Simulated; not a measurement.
# Se8In4Tl4, r2SCAN: a self-consistent calculation at fixed positions

Program: an electronic-structure code (development build), plane waves with its own PAW datasets. The cell is a slab in vacuum. It was generated, and needn't be a real material.

## Input

Lengths are in Å, energies in eV and positions fractional. Keys for the starting density, mixing and convergence are left out.

```yaml
crystal:
  lattice:
    - [6.511378, 0.0, 0.0]
    - [1.734969, 6.27952, 0.0]
    - [0.0, 0.0, 19.991928]
  atoms:
    - { symbol: Se, position: [0.194191, 0.84317, 0.211434] }
    - { symbol: Se, position: [0.615973, 0.268924, 0.467419] }
    - { symbol: Se, position: [0.640558, 0.983093, 0.082404] }
    - { symbol: Se, position: [0.060058, 0.403112, 0.340368] }
    - { symbol: Se, position: [0.223508, 0.573627, 0.044447] }
    - { symbol: Se, position: [0.650672, 0.990013, 0.296298] }
    - { symbol: Se, position: [0.786032, 0.434521, 0.172145] }
    - { symbol: Se, position: [0.202561, 0.854206, 0.429242] }
    - { symbol: In, position: [0.316038, 0.317572, 0.19182] }
    - { symbol: In, position: [0.730355, 0.729476, 0.447628] }
    - { symbol: In, position: [0.108388, 0.101925, 0.06486] }
    - { symbol: In, position: [0.524328, 0.525332, 0.320764] }
    - { symbol: Tl, position: [0.603234, 0.610278, 0.06487] }
    - { symbol: Tl, position: [0.026983, 0.014733, 0.321051] }
    - { symbol: Tl, position: [0.810153, 0.815779, 0.190091] }
    - { symbol: Tl, position: [0.234528, 0.235758, 0.447861] }
kpoints:
  mp_grid: { grid: [3, 3, 1], shift: [0.0, 0.5, 0.0] }
magnetization:
  spin_polarized: false
scf:
  occupations: { method: gaussian, width: 0.0271 }
  lower_state_search: "off"
hamiltonian:
  pseudopotentials: { kind: paw }
  xc: r2scan
basis:
  ecutwfc: 500
```

## Result

- Free energy: -112107.5312 eV per cell, -7006.7207 eV per atom (its zero depends on the PAW datasets)
- Energy extrapolated to zero smearing: -112107.5295 eV per cell
- Valence electrons: 232
- k-points at the start of the run: 5
- Spin: not polarised

Electrons near each atom are the smooth valence density's integral over a sphere (radii in Å: Se 1.40, In 1.40, Tl 1.40). The spheres may overlap, only waves up to 11 Å⁻¹ are summed, and the values aren't ionic charges.

| Atom | Electrons |
|---|---|
| Se 1 | 15.07 |
| Se 2 | 14.89 |
| Se 3 | 15.08 |
| Se 4 | 15.06 |
| Se 5 | 14.89 |
| Se 6 | 15.12 |
| Se 7 | 15.07 |
| Se 8 | 15.05 |
| In 9 | 11.23 |
| In 10 | 11.21 |
| In 11 | 11.21 |
| In 12 | 11.23 |
| Tl 13 | 11.37 |
| Tl 14 | 11.47 |
| Tl 15 | 11.52 |
| Tl 16 | 11.37 |

Long-wave Fourier components of the smooth valence density, as its integral over the cell times exp(-iG·r), in electrons:

| h k l | d, Å | Re | Im |
|---|---|---|---|
| 0 0 1 | 19.992 | -5.11 | -145 |
| 0 0 2 | 9.996 | 5.90 | -1.21 |
| 0 0 3 | 6.664 | -6.98 | -53.0 |
| 0 1 0 | 6.279 | 5.56 | 5.08 |
| 1 0 0 | 6.276 | -1.31 | -0.88 |
| 0 1 1 | 5.991 | -1.68 | 8.92 |
| 0 1 -1 | 5.991 | -13.1 | 22.0 |
| 1 0 1 | 5.988 | 2.60 | -4.59 |
| 1 0 -1 | 5.988 | -3.94 | 7.08 |
| 0 1 2 | 5.317 | 2.76 | 0.12 |
| 0 1 -2 | 5.317 | -14.3 | -8.32 |
| 1 0 2 | 5.315 | -1.95 | -1.51 |
| 1 0 -2 | 5.315 | -25.9 | -17.0 |
| 1 1 0 | 5.183 | 1.98 | 3.06 |

This state isn't known to be the ground state.
